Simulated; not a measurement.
# HF2K, PBE: a self-consistent calculation at fixed positions

Program: an electronic-structure code (development build), plane waves with its own PAW datasets. The cell is a known structure type with other elements put in, then strained and with its atoms displaced. It was generated, and needn't be a real material.

## Input

Lengths are in Å, energies in eV and positions fractional. Keys for the starting density, mixing and convergence are left out.

```yaml
crystal:
  lattice:
    - [1.843301, 3.007099, -0.093515]
    - [-2.00026, 3.097719, 0.042772]
    - [-0.127488, -2.073588, 5.012572]
  atoms:
    - { symbol: H, position: [0.461457, 0.496945, 0.473479] }
    - { symbol: F, position: [0.403327, 0.437059, 0.265815] }
    - { symbol: F, position: [0.549001, 0.604458, 0.72122] }
    - { symbol: K, position: [0.011928, 0.994542, 0.008509] }
kpoints:
  mp_grid: { grid: [6, 6, 4], shift: [0.5, 0.0, 0.5] }
magnetization:
  spin_polarized: false
scf:
  occupations: { method: fermi_dirac }
  lower_state_search: "off"
hamiltonian:
  pseudopotentials: { kind: paw }
  xc: pbe
basis:
  ecutwfc: 420
```

## Result

- Free energy: -3173.6119 eV per cell, -793.4030 eV per atom (its zero depends on the PAW datasets)
- Energy extrapolated to zero smearing: -3173.6119 eV per cell
- Valence electrons: 24
- k-points at the start of the run: 72
- Spin: not polarised

Electrons near each atom are the smooth valence density's integral over a sphere (radii in Å: H 0.66, F 0.96, K 1.40). The spheres may overlap, only waves up to 11 Å⁻¹ are summed, and the values aren't ionic charges.

| Atom | Electrons |
|---|---|
| H 1 | 0.97 |
| F 2 | 6.83 |
| F 3 | 6.75 |
| K 4 | 7.94 |

Long-wave Fourier components of the smooth valence density, as its integral over the cell times exp(-iG·r), in electrons:

| h k l | d, Å | Re | Im |
|---|---|---|---|
| 0 0 1 | 4.986 | 4.47 | -0.48 |
| 0 1 0 | 3.278 | -4.94 | 1.49 |
| 1 0 0 | 3.062 | -5.20 | -1.98 |
| 1 1 -1 | 2.999 | -5.33 | 0.23 |
| 1 0 -1 | 2.998 | 11.7 | 0.63 |
| 0 1 -1 | 2.978 | 12.2 | -0.77 |
| 1 1 0 | 2.805 | 11.1 | 0.00 |
| 0 1 1 | 2.550 | 0.91 | 0.31 |
| 0 0 2 | 2.493 | -4.99 | -1.12 |
| 1 1 -2 | 2.385 | 1.43 | 0.40 |
| 1 0 1 | 2.341 | 1.26 | -0.91 |
| 1 0 -2 | 2.256 | 10.0 | 0.64 |
| 0 1 -2 | 2.167 | 9.00 | -0.65 |
| 1 1 1 | 2.116 | 9.35 | -0.08 |

This state isn't known to be the ground state.
